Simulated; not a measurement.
# Mg2Zn2Ag4, r2SCAN: a self-consistent calculation at fixed positions

Program: an electronic-structure code (development build), plane waves with its own PAW datasets. The cell is disordered. It was generated, and needn't be a real material.

## Input

Lengths are in Å, energies in eV and positions fractional. Keys for the starting density, mixing and convergence are left out.

```yaml
crystal:
  lattice:
    - [4.741358, -0.890485, -0.196221]
    - [-0.313022, 5.654172, 0.168895]
    - [0.884311, 0.514796, 5.558257]
  atoms:
    - { symbol: Mg, position: [0.091558, 0.686163, 0.954939] }
    - { symbol: Mg, position: [0.691379, 0.155802, 0.773831] }
    - { symbol: Zn, position: [0.63737, 0.281192, 0.19226] }
    - { symbol: Zn, position: [0.171587, 0.157684, 0.89414] }
    - { symbol: Ag, position: [0.302458, 0.947131, 0.512429] }
    - { symbol: Ag, position: [0.515356, 0.566388, 0.674873] }
    - { symbol: Ag, position: [0.054964, 0.478849, 0.419031] }
    - { symbol: Ag, position: [0.828009, 0.894037, 0.293963] }
kpoints:
  mp_grid: { grid: [4, 4, 3], shift: [0.0, 0.0, 0.0] }
magnetization:
  spin_polarized: false
scf:
  occupations: { method: fermi_dirac }
  lower_state_search: "off"
hamiltonian:
  pseudopotentials: { kind: paw }
  xc: r2scan
basis:
  ecutwfc: 500
```

## Result

- Free energy: -40918.7312 eV per cell, -5114.8414 eV per atom (its zero depends on the PAW datasets)
- Energy extrapolated to zero smearing: -40918.6935 eV per cell
- Valence electrons: 120
- k-points at the start of the run: 26
- Spin: not polarised

Electrons near each atom are the smooth valence density's integral over a sphere (radii in Å: Mg 1.40, Zn 1.40, Ag 1.40). The spheres may overlap, only waves up to 11 Å⁻¹ are summed, and the values aren't ionic charges.

| Atom | Electrons |
|---|---|
| Mg 1 | 8.99 |
| Mg 2 | 9.17 |
| Zn 3 | 11.26 |
| Zn 4 | 11.40 |
| Ag 5 | 18.25 |
| Ag 6 | 18.17 |
| Ag 7 | 18.13 |
| Ag 8 | 18.16 |

Long-wave Fourier components of the smooth valence density, as its integral over the cell times exp(-iG·r), in electrons:

| h k l | d, Å | Re | Im |
|---|---|---|---|
| 0 0 1 | 5.570 | -21.5 | -0.29 |
| 0 1 0 | 5.447 | 2.34 | 1.71 |
| 1 0 0 | 4.649 | 3.66 | -2.84 |
| 0 1 1 | 4.198 | 5.96 | -19.1 |
| 1 -1 0 | 4.083 | -5.30 | -5.37 |
| 1 0 1 | 3.818 | 20.4 | -12.2 |
| 0 1 -1 | 3.648 | 0.24 | -5.34 |
| 1 0 -1 | 3.364 | -10.3 | 24.1 |
| 1 -1 1 | 3.306 | 6.46 | 1.43 |
| 1 -1 -1 | 3.281 | 8.81 | -11.5 |
| 1 1 0 | 3.163 | 5.21 | 5.78 |
| 1 1 1 | 2.973 | 28.0 | 25.7 |
| 0 0 2 | 2.785 | -4.09 | 13.0 |
| 0 2 0 | 2.723 | 13.4 | -2.38 |

This state isn't known to be the ground state.
